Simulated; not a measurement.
# CsHgF3, a composed functional: a self-consistent calculation at fixed positions

Program: an electronic-structure code (development build), plane waves with its own PAW datasets. The cell is strained, with displaced atoms. It was generated, and needn't be a real material.

## Input

Lengths are in Å, energies in eV and positions fractional. Keys for the starting density, mixing and convergence are left out.

```yaml
crystal:
  lattice:
    - [4.532482, 0.023642, 0.002466]
    - [0.023642, 4.542008, -0.123945]
    - [0.002466, -0.123945, 4.581937]
  atoms:
    - { symbol: Cs, position: [0.004342, 0.013731, 0.987185] }
    - { symbol: Hg, position: [0.53158, 0.481437, 0.513344] }
    - { symbol: F, position: [0.011556, 0.49242, 0.500919] }
    - { symbol: F, position: [0.489514, 0.004957, 0.502381] }
    - { symbol: F, position: [0.507532, 0.501194, 0.024523] }
kpoints:
  mp_grid: { grid: [4, 4, 4], shift: [0.5, 0.5, 0.0] }
magnetization:
  spin_polarized: false
scf:
  occupations: { method: fermi_dirac, width: 0.0673 }
  lower_state_search: "off"
hamiltonian:
  pseudopotentials: { kind: paw }
  xc: { exchange: r2scan, correlation: pbesol }
basis:
  ecutwfc: 500
```

## Result

- Free energy: -21974.2466 eV per cell, -4394.8493 eV per atom (its zero depends on the PAW datasets)
- Energy extrapolated to zero smearing: -21974.2466 eV per cell
- Valence electrons: 50
- k-points at the start of the run: 32
- Spin: not polarised

Electrons near each atom are the smooth valence density's integral over a sphere (radii in Å: Cs 1.40, Hg 1.40, F 0.96). The spheres may overlap, only waves up to 11 Å⁻¹ are summed, and the values aren't ionic charges.

| Atom | Electrons |
|---|---|
| Cs 1 | 6.70 |
| Hg 2 | 18.42 |
| F 3 | 6.73 |
| F 4 | 6.72 |
| F 5 | 6.72 |

Long-wave Fourier components of the smooth valence density, as the integral over the cell of the density times exp(-iG·r), in electrons:

| h k l | d, Å | Re | Im |
|---|---|---|---|
| 0 0 1 | 4.577 | -17.0 | 0.91 |
| 0 1 0 | 4.537 | -16.8 | -2.75 |
| 1 0 0 | 4.532 | -16.6 | 2.39 |
| 0 1 -1 | 3.313 | 10.9 | 1.64 |
| 1 1 0 | 3.223 | 10.8 | -1.84 |
| 1 0 1 | 3.223 | 10.4 | -1.60 |
| 1 0 -1 | 3.218 | 10.8 | -1.63 |
| 1 -1 0 | 3.190 | 10.1 | -3.95 |
| 0 1 1 | 3.138 | 10.6 | 1.81 |
| 1 1 -1 | 2.683 | 6.40 | 0.21 |
| 1 -1 1 | 2.667 | 7.15 | 3.49 |
| 1 1 1 | 2.590 | 6.30 | 0.66 |
| 1 -1 -1 | 2.570 | 6.40 | 3.01 |
| 0 0 2 | 2.288 | 24.3 | -2.99 |

This state isn't known to be the ground state.
